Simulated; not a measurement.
# LaCa2Rb, r2SCAN with spin-orbit coupling: a self-consistent calculation at fixed positions

Program: an electronic-structure code (development build), plane waves with its own PAW datasets. The cell is a known structure type with other elements put in, at an estimated volume. It was generated, and needn't be a real material.

## Input

Lengths are in Å, energies in eV and positions fractional. Keys for the starting density, mixing and convergence are left out.

```yaml
crystal:
  lattice:
    - [4.483334, 0.0, 0.0]
    - [-2.241667, 3.882686, 0.0]
    - [-2.241667, 1.294229, 7.976629]
  atoms:
    - { symbol: La, position: [0.5, 0.5, 0.5] }
    - { symbol: Ca, position: [0.2337, 0.7663, 0.7011] }
    - { symbol: Ca, position: [0.7663, 0.2337, 0.2989] }
    - { symbol: Rb, position: [0.0, 0.0, 0.0] }
kpoints:
  mp_grid: { grid: [5, 5, 3], shift: [0.5, 0.5, 0.5] }
magnetization:
  noncollinear: true
  spin_orbit: true
scf:
  occupations: { method: methfessel_paxton, width: 0.0488 }
hamiltonian:
  pseudopotentials: { kind: paw_fr }
  xc: r2scan
basis:
  ecutwfc: 500
```

## Result

- Free energy: -13163.3108 eV per cell, -3290.8277 eV per atom (its zero depends on the PAW datasets)
- Energy extrapolated to zero smearing: -13163.3109 eV per cell
- Valence electrons: 40
- k-points at the start of the run: 24
- Spin: spinor wavefunctions, with every site's spin moment under 0.01 μB

Electrons near each atom are the smooth valence density's integral over a sphere (radii in Å: La 1.40, Ca 1.40, Rb 1.40). The spheres may overlap, only waves up to 11 Å⁻¹ are summed, and the values aren't ionic charges.

| Atom | Electrons |
|---|---|
| La 1 | 8.41 |
| Ca 2 | 8.56 |
| Ca 3 | 8.56 |
| Rb 4 | 7.52 |

Long-wave Fourier components of the smooth valence density, as its integral over the cell times exp(-iG·r), in electrons:

| h k l | d, Å | Re | Im |
|---|---|---|---|
| 0 0 1 | 7.977 | -7.07 | 0.00 |
| 0 0 2 | 3.988 | 0.23 | 0.00 |
| 0 1 0 | 3.833 | 1.16 | 0.00 |
| 1 0 0 | 3.833 | 1.16 | 0.00 |
| 1 -1 -1 | 3.833 | 1.17 | 0.00 |
| 0 1 1 | 3.693 | -2.08 | 0.00 |
| 1 0 -1 | 3.693 | -2.08 | 0.00 |
| 1 -1 0 | 3.693 | -2.09 | 0.00 |
| 0 1 -1 | 3.257 | 19.6 | 0.00 |
| 1 0 1 | 3.257 | 19.6 | 0.00 |
| 1 -1 -2 | 3.257 | 19.5 | 0.00 |
| 0 1 2 | 3.015 | 5.81 | 0.00 |
| 1 0 -2 | 3.015 | 5.81 | 0.00 |
| 1 -1 1 | 3.015 | 5.82 | 0.00 |

This state isn't known to be the ground state.
